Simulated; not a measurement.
# F4Cu4O4H4Ag, BLYP +U: a self-consistent calculation at fixed positions

Program: an electronic-structure code (development build), plane waves with its own PAW datasets. The cell is a crystal's, with a point defect. It was generated, and needn't be a real material.

## Input

Lengths are in Å, energies in eV and positions fractional. Keys for the starting density, mixing and convergence are left out.

```yaml
crystal:
  lattice:
    - [5.504754, 0.002013, 0.111536]
    - [0.002421, 6.69035, 0.065983]
    - [-1.951955, 0.047621, 4.928486]
  atoms:
    - { symbol: F, position: [0.3668, 0.378225, 0.735555] }
    - { symbol: F, position: [0.13478, 0.882801, 0.261613] }
    - { symbol: F, position: [0.620322, 0.618001, 0.25487] }
    - { symbol: F, position: [0.869726, 0.115745, 0.743273] }
    - { symbol: Cu, position: [0.257999, 0.122394, 0.991282], spin: -1.0 }
    - { symbol: Cu, position: [0.24162, 0.617693, 0.007458], spin: -1.0 }
    - { symbol: Cu, position: [0.738192, 0.885088, 0.010322], spin: -1.0 }
    - { symbol: Cu, position: [0.747381, 0.377386, 0.991233], spin: 1.0 }
    - { symbol: O, position: [0.157808, 0.367621, 0.175849] }
    - { symbol: O, position: [0.335774, 0.866699, 0.824917] }
    - { symbol: O, position: [0.841499, 0.635575, 0.826618] }
    - { symbol: O, position: [0.661038, 0.133295, 0.178427] }
    - { symbol: H, position: [0.206055, 0.378583, 0.381908] }
    - { symbol: H, position: [0.282934, 0.874118, 0.608349] }
    - { symbol: H, position: [0.788571, 0.622333, 0.609742] }
    - { symbol: H, position: [0.70972, 0.128474, 0.382453] }
    - { symbol: Ag, position: [0.856356, 0.874975, 0.55898] }
kpoints:
  mp_grid: { grid: [4, 3, 4], shift: [0.5, 0.0, 0.5] }
magnetization:
  spin_polarized: true
scf:
  occupations: { method: gaussian, width: 0.0329 }
hamiltonian:
  pseudopotentials: { kind: paw }
  xc: blyp
  hubbard:
    projectors: all-electron-ortho-atomic
    sites: [{ species: Cu, l: d, u: 6.79, j: 0.65 }]
total_charge: 1
basis:
  ecutwfc: 420
```

## Result

- Free energy: -39723.6602 eV per cell, -2336.6859 eV per atom (its zero depends on the PAW datasets)
- Energy extrapolated to zero smearing: -39723.6602 eV per cell
- Valence electrons: 150
- k-points at the start of the run: 24
- Spin: collinear
- Total spin moment of the cell: about -2.0 μB

Electrons near each atom are the smooth valence density's integral over a sphere (radii in Å: F 0.96, Cu 1.40, O 0.95, H 0.66, Ag 1.40). The spheres may overlap, only waves up to 11 Å⁻¹ are summed, and the values aren't ionic charges. The spin moments are the program's own, from other spheres that don't overlap.

| Atom | Electrons | Spin moment, μB |
|---|---|---|
| F 1 | 6.64 | 0.04 |
| F 2 | 6.64 | -0.05 |
| F 3 | 6.66 | -0.04 |
| F 4 | 6.76 | -0.04 |
| Cu 5 | 18.27 | -0.74 |
| Cu 6 | 18.38 | -0.73 |
| Cu 7 | 18.39 | -0.66 |
| Cu 8 | 18.29 | 0.69 |
| O 9 | 5.76 | -0.03 |
| O 10 | 5.74 | -0.10 |
| O 11 | 5.76 | -0.04 |
| O 12 | 5.79 | -0.04 |
| H 13 | 0.88 | 0.00 |
| H 14 | 0.80 | 0.00 |
| H 15 | 0.83 | 0.00 |
| H 16 | 0.94 | 0.00 |
| Ag 17 | 18.42 | -0.02 |

Long-wave Fourier components of the smooth valence density, as its integral over the cell times exp(-iG·r), in electrons:

| h k l | d, Å | Re | Im |
|---|---|---|---|
| 0 1 0 | 6.689 | 12.5 | 11.2 |
| 1 0 0 | 5.159 | 8.46 | 12.1 |
| 0 0 1 | 4.966 | 58.2 | 5.56 |
| 1 0 -1 | 4.435 | -5.94 | -14.9 |
| 1 1 0 | 4.101 | 1.46 | 16.3 |
| 1 -1 0 | 4.070 | 17.2 | 2.32 |
| 0 1 1 | 4.025 | -9.25 | -6.70 |
| 0 1 -1 | 3.951 | -9.95 | -14.1 |
| 1 -1 -1 | 3.715 | -19.8 | -6.60 |
| 1 1 -1 | 3.678 | 1.23 | -11.4 |
| 0 2 0 | 3.345 | 4.11 | 13.7 |
| 1 0 1 | 3.080 | -12.0 | -5.74 |
| 1 2 0 | 2.816 | -33.6 | 7.03 |
| 1 1 1 | 2.816 | -7.76 | -11.1 |

This state isn't known to be the ground state.
